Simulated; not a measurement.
# Ba2F2Zn2Sb2, a composed functional: a self-consistent calculation at fixed positions

Program: an electronic-structure code (development build), plane waves with its own PAW datasets. The cell is disordered. It was generated, and needn't be a real material.

## Input

Lengths are in Å, energies in eV and positions fractional. Keys for the starting density, mixing and convergence are left out.

```yaml
crystal:
  lattice:
    - [6.418264, -0.016689, 0.372358]
    - [0.069056, 5.63152, -0.695701]
    - [1.096439, 0.711595, 5.699614]
  atoms:
    - { symbol: Ba, position: [0.715174, 0.895507, 0.837433] }
    - { symbol: Ba, position: [0.234327, 0.462295, 0.98937] }
    - { symbol: F, position: [0.380076, 0.8863, 0.258851] }
    - { symbol: F, position: [0.698132, 0.358533, 0.644716] }
    - { symbol: Zn, position: [0.605939, 0.153368, 0.352559] }
    - { symbol: Zn, position: [0.543212, 0.612631, 0.433851] }
    - { symbol: Sb, position: [0.016841, 0.968654, 0.279179] }
    - { symbol: Sb, position: [0.251362, 0.963185, 0.66789] }
kpoints:
  mp_grid: { grid: [3, 3, 3], shift: [0.0, 0.5, 0.5] }
magnetization:
  spin_polarized: false
scf:
  occupations: { method: gaussian, width: 0.0366 }
  lower_state_search: "off"
hamiltonian:
  pseudopotentials: { kind: paw }
  xc: { exchange: { rpbe: 0.47, pbe: 0.53 }, correlation: pbe }
basis:
  ecutwfc: 420
```

## Result

- Free energy: -33149.3317 eV per cell, -4143.6665 eV per atom (its zero depends on the PAW datasets)
- Energy extrapolated to zero smearing: -33149.3299 eV per cell
- Valence electrons: 88
- k-points at the start of the run: 14
- Spin: not polarised

Electrons near each atom are the smooth valence density's integral over a sphere (radii in Å: Ba 1.40, F 0.96, Zn 1.40, Sb 1.40). The spheres may overlap, only waves up to 11 Å⁻¹ are summed, and the values aren't ionic charges.

| Atom | Electrons |
|---|---|
| Ba 1 | 7.40 |
| Ba 2 | 7.38 |
| F 3 | 6.72 |
| F 4 | 6.65 |
| Zn 5 | 11.17 |
| Zn 6 | 11.08 |
| Sb 7 | 13.13 |
| Sb 8 | 13.16 |

Long-wave Fourier components of the smooth valence density, as its integral over the cell times exp(-iG·r), in electrons:

| h k l | d, Å | Re | Im |
|---|---|---|---|
| 1 0 0 | 6.236 | -13.9 | -3.09 |
| 0 1 0 | 5.675 | 22.3 | 5.33 |
| 0 0 1 | 5.672 | -18.5 | -9.21 |
| 1 0 1 | 4.820 | 14.7 | -6.26 |
| 1 1 0 | 4.200 | 19.0 | -7.77 |
| 1 -1 0 | 4.194 | 1.19 | -8.10 |
| 0 1 1 | 4.018 | -3.25 | -6.49 |
| 0 1 -1 | 4.005 | -5.59 | 7.66 |
| 1 0 -1 | 3.765 | 10.6 | -7.24 |
| 1 1 1 | 3.681 | -7.81 | 5.04 |
| 1 -1 1 | 3.667 | 5.95 | 10.3 |
| 1 -1 -1 | 3.139 | -4.25 | 14.0 |
| 1 1 -1 | 3.136 | -19.6 | 19.1 |
| 2 0 0 | 3.118 | -1.73 | -14.7 |

This state isn't known to be the ground state.
